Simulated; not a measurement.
# Lu2V2O8, a composed functional: a self-consistent calculation at fixed positions

Program: an electronic-structure code (development build), plane waves with its own PAW datasets. The cell matches entry 9013524 of the Crystallography Open Database, at 1.000 times its volume per atom.

## Input

Lengths are in Å, energies in eV and positions fractional. Keys for the starting density, mixing and convergence are left out.

```yaml
crystal:
  lattice:
    - [-3.51774232, 3.51774232, 3.13535838]
    - [3.51774232, -3.51774232, 3.13535838]
    - [3.51774232, 3.51774232, -3.13535838]
  atoms:
    - { symbol: Lu, position: [0.875, 0.125, 0.75] }
    - { symbol: Lu, position: [0.125, 0.875, 0.25] }
    - { symbol: V, position: [0.625, 0.375, 0.25] }
    - { symbol: V, position: [0.375, 0.625, 0.75] }
    - { symbol: O, position: [0.6403, 0.2051, 0.4352] }
    - { symbol: O, position: [0.2051, 0.2699, 0.5648] }
    - { symbol: O, position: [0.2699, 0.2051, 0.0648] }
    - { symbol: O, position: [0.2051, 0.6403, 0.9352] }
    - { symbol: O, position: [0.3597, 0.7949, 0.5648] }
    - { symbol: O, position: [0.7949, 0.3597, 0.0648] }
    - { symbol: O, position: [0.7301, 0.7949, 0.9352] }
    - { symbol: O, position: [0.7949, 0.7301, 0.4352] }
kpoints:
  mp_grid: { grid: [4, 4, 4], shift: [0.0, 0.0, 0.0] }
magnetization:
  spin_polarized: false
scf:
  occupations: { method: fermi_dirac }
  lower_state_search: "off"
hamiltonian:
  pseudopotentials: { kind: paw }
  xc: { exchange: r2scan, correlation: pbe }
basis:
  ecutwfc: 500
```

## Result

- Free energy: -39883.6094 eV per cell, -3323.6341 eV per atom (its zero depends on the PAW datasets)
- Energy extrapolated to zero smearing: -39883.6094 eV per cell
- Valence electrons: 124
- k-points at the start of the run: 13
- Spin: not polarised

Electrons near each atom are the smooth valence density's integral over a sphere (radii in Å: Lu 1.40, V 1.40, O 0.95). The spheres may overlap, only waves up to 11 Å⁻¹ are summed, and the values aren't ionic charges.

| Atom | Electrons |
|---|---|
| Lu 1 | 22.83 |
| Lu 2 | 22.83 |
| V 3 | 15.22 |
| V 4 | 15.22 |
| O 5 | 5.82 |
| O 6 | 5.82 |
| O 7 | 5.82 |
| O 8 | 5.82 |
| O 9 | 5.82 |
| O 10 | 5.82 |
| O 11 | 5.82 |
| O 12 | 5.82 |

Long-wave Fourier components of the smooth valence density, as its integral over the cell times exp(-iG·r), in electrons:

| h k l | d, Å | Re | Im |
|---|---|---|---|
| 0 1 -1 | 4.681 | -12.5 | 0.00 |
| 0 1 0 | 4.681 | 12.5 | 0.00 |
| 1 0 0 | 4.681 | 12.5 | 0.00 |
| 1 0 -1 | 4.681 | 12.5 | 0.00 |
| 1 -1 1 | 3.518 | -61.3 | 0.00 |
| 1 -1 -1 | 3.518 | 61.3 | 0.00 |
| 0 1 1 | 2.812 | 2.50 | 0.00 |
| 0 1 -2 | 2.812 | -2.50 | 0.00 |
| 1 0 1 | 2.812 | -2.50 | 0.00 |
| 1 0 -2 | 2.812 | -2.50 | 0.00 |
| 1 -2 0 | 2.812 | -2.50 | 0.00 |
| 1 -2 1 | 2.812 | -2.50 | 0.00 |
| 2 -1 0 | 2.812 | -2.50 | 0.00 |
| 2 -1 -1 | 2.812 | 2.50 | 0.00 |

This state isn't known to be the ground state.
